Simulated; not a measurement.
# O3Ta3N3, a composed functional: a self-consistent calculation at fixed positions

Program: an electronic-structure code (development build), plane waves with its own PAW datasets. The cell is strained, with displaced atoms. It was generated, and needn't be a real material.

## Input

Lengths are in Å, energies in eV and positions fractional. Keys for the starting density, mixing and convergence are left out.

```yaml
crystal:
  lattice:
    - [7.52719, 0.024258, 0.026346]
    - [-3.742587, 6.492059, -0.014461]
    - [0.014561, -0.000822, 4.180623]
  atoms:
    - { symbol: O, position: [0.9947, 0.000958, 0.486732] }
    - { symbol: Ta, position: [0.00466, 0.002947, 0.040383] }
    - { symbol: O, position: [0.353115, 0.678707, 0.512029] }
    - { symbol: O, position: [0.687013, 0.358727, 0.520753] }
    - { symbol: Ta, position: [0.328365, 0.679725, 0.038261] }
    - { symbol: Ta, position: [0.696111, 0.359123, 0.000194] }
    - { symbol: "N", position: [0.507622, 0.02043, 0.981202] }
    - { symbol: "N", position: [0.525855, 0.525061, 0.970024] }
    - { symbol: "N", position: [0.99881, 0.506321, 0.011218] }
kpoints:
  mp_grid: { grid: [3, 3, 4], shift: [0.5, 0.5, 0.5] }
magnetization:
  spin_polarized: false
scf:
  occupations: { method: fermi_dirac, width: 0.0433 }
  lower_state_search: "off"
hamiltonian:
  pseudopotentials: { kind: paw }
  xc: { exchange: r2scan, correlation: pbesol }
basis:
  ecutwfc: 500
```

## Result

- Free energy: -32730.6383 eV per cell, -3636.7376 eV per atom (its zero depends on the PAW datasets)
- Energy extrapolated to zero smearing: -32730.6073 eV per cell
- Valence electrons: 72
- k-points at the start of the run: 18
- Spin: not polarised

Electrons near each atom are the smooth valence density's integral over a sphere (radii in Å: O 0.95, Ta 1.40, N 1.02). The spheres may overlap, only waves up to 11 Å⁻¹ are summed, and the values aren't ionic charges.

| Atom | Electrons |
|---|---|
| O 1 | 5.69 |
| Ta 2 | 10.82 |
| O 3 | 5.63 |
| O 4 | 5.63 |
| Ta 5 | 10.86 |
| Ta 6 | 11.12 |
| N 7 | 4.55 |
| N 8 | 4.51 |
| N 9 | 4.77 |

Long-wave Fourier components of the smooth valence density, as its integral over the cell times exp(-iG·r), in electrons:

| h k l | d, Å | Re | Im |
|---|---|---|---|
| 1 0 0 | 6.533 | -2.66 | 2.34 |
| 0 1 0 | 6.504 | -5.90 | 2.20 |
| 1 -1 0 | 6.497 | -5.74 | -1.04 |
| 0 0 1 | 4.181 | 21.5 | -2.67 |
| 1 1 0 | 3.768 | 33.7 | -6.19 |
| 2 -1 0 | 3.764 | 34.3 | -1.22 |
| 1 -2 0 | 3.747 | 34.5 | 2.91 |
| 1 0 1 | 3.531 | -4.39 | -2.92 |
| 1 -1 1 | 3.526 | -3.48 | -2.72 |
| 0 1 -1 | 3.517 | -5.74 | 2.47 |
| 0 1 1 | 3.516 | -2.33 | -1.91 |
| 1 0 -1 | 3.512 | -0.26 | 3.97 |
| 1 -1 -1 | 3.506 | -6.87 | -0.15 |
| 2 0 0 | 3.267 | 8.66 | 1.09 |

This state isn't known to be the ground state.
